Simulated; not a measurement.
# B2As2, a composed functional: a self-consistent calculation at fixed positions

Program: an electronic-structure code (development build), plane waves with its own PAW datasets. The cell is a slab in vacuum. It was generated, and needn't be a real material.

## Input

Lengths are in Å, energies in eV and positions fractional. Keys for the starting density, mixing and convergence are left out.

```yaml
crystal:
  lattice:
    - [3.441955, 0.0, 0.0]
    - [1.70913, 2.906391, 0.0]
    - [0.0, 0.0, 20.34972775]
  atoms:
    - { symbol: B, position: [0.145995, 0.152086, 0.41769601] }
    - { symbol: B, position: [0.401261, 0.495517, 0.53861783] }
    - { symbol: As, position: [0.424561, 0.47558, 0.44678104] }
    - { symbol: As, position: [0.788179, 0.704303, 0.58230399] }
kpoints:
  mp_grid: { grid: [6, 6, 1], shift: [0.0, 0.5, 0.0] }
magnetization:
  spin_polarized: false
scf:
  occupations: { method: methfessel_paxton, width: 0.0364 }
  lower_state_search: "off"
hamiltonian:
  pseudopotentials: { kind: paw }
  xc: { exchange: r2scan, correlation: pbe }
efield:
  axis: 3
  dipole_correction: true
  amplitude: 0.089
basis:
  ecutwfc: 500
```

## Result

- Free energy: -10038.3758 eV per cell, -2509.5939 eV per atom (its zero depends on the PAW datasets)
- Energy extrapolated to zero smearing: -10038.3759 eV per cell
- Valence electrons: 36
- k-points at the start of the run: 18
- Spin: not polarised

Electrons near each atom are the smooth valence density's integral over a sphere (radii in Å: B 1.15, As 1.40). The spheres may overlap, only waves up to 11 Å⁻¹ are summed, and the values aren't ionic charges.

| Atom | Electrons |
|---|---|
| B 1 | 2.86 |
| B 2 | 3.11 |
| As 3 | 14.81 |
| As 4 | 14.22 |

Long-wave Fourier components of the smooth valence density, as its integral over the cell times exp(-iG·r), in electrons:

| h k l | d, Å | Re | Im |
|---|---|---|---|
| 0 0 1 | 20.350 | -32.3 | 1.74 |
| 0 0 2 | 10.175 | 22.5 | -2.37 |
| 0 0 3 | 6.783 | -9.53 | 1.32 |
| 0 0 4 | 5.087 | -2.95 | 1.30 |
| 0 0 5 | 4.070 | 12.1 | -4.68 |
| 0 0 6 | 3.392 | -16.7 | 7.76 |
| 1 0 0 | 2.967 | -6.85 | 3.37 |
| 1 1 0 | 2.956 | -1.21 | 4.97 |
| 1 0 1 | 2.936 | 0.11 | 0.92 |
| 1 0 -1 | 2.936 | 13.3 | -5.90 |
| 1 1 1 | 2.926 | 1.66 | -11.9 |
| 1 1 -1 | 2.926 | -1.00 | 2.29 |
| 0 0 7 | 2.907 | 16.9 | -9.56 |
| 0 1 0 | 2.906 | -13.1 | 6.90 |

This state isn't known to be the ground state.
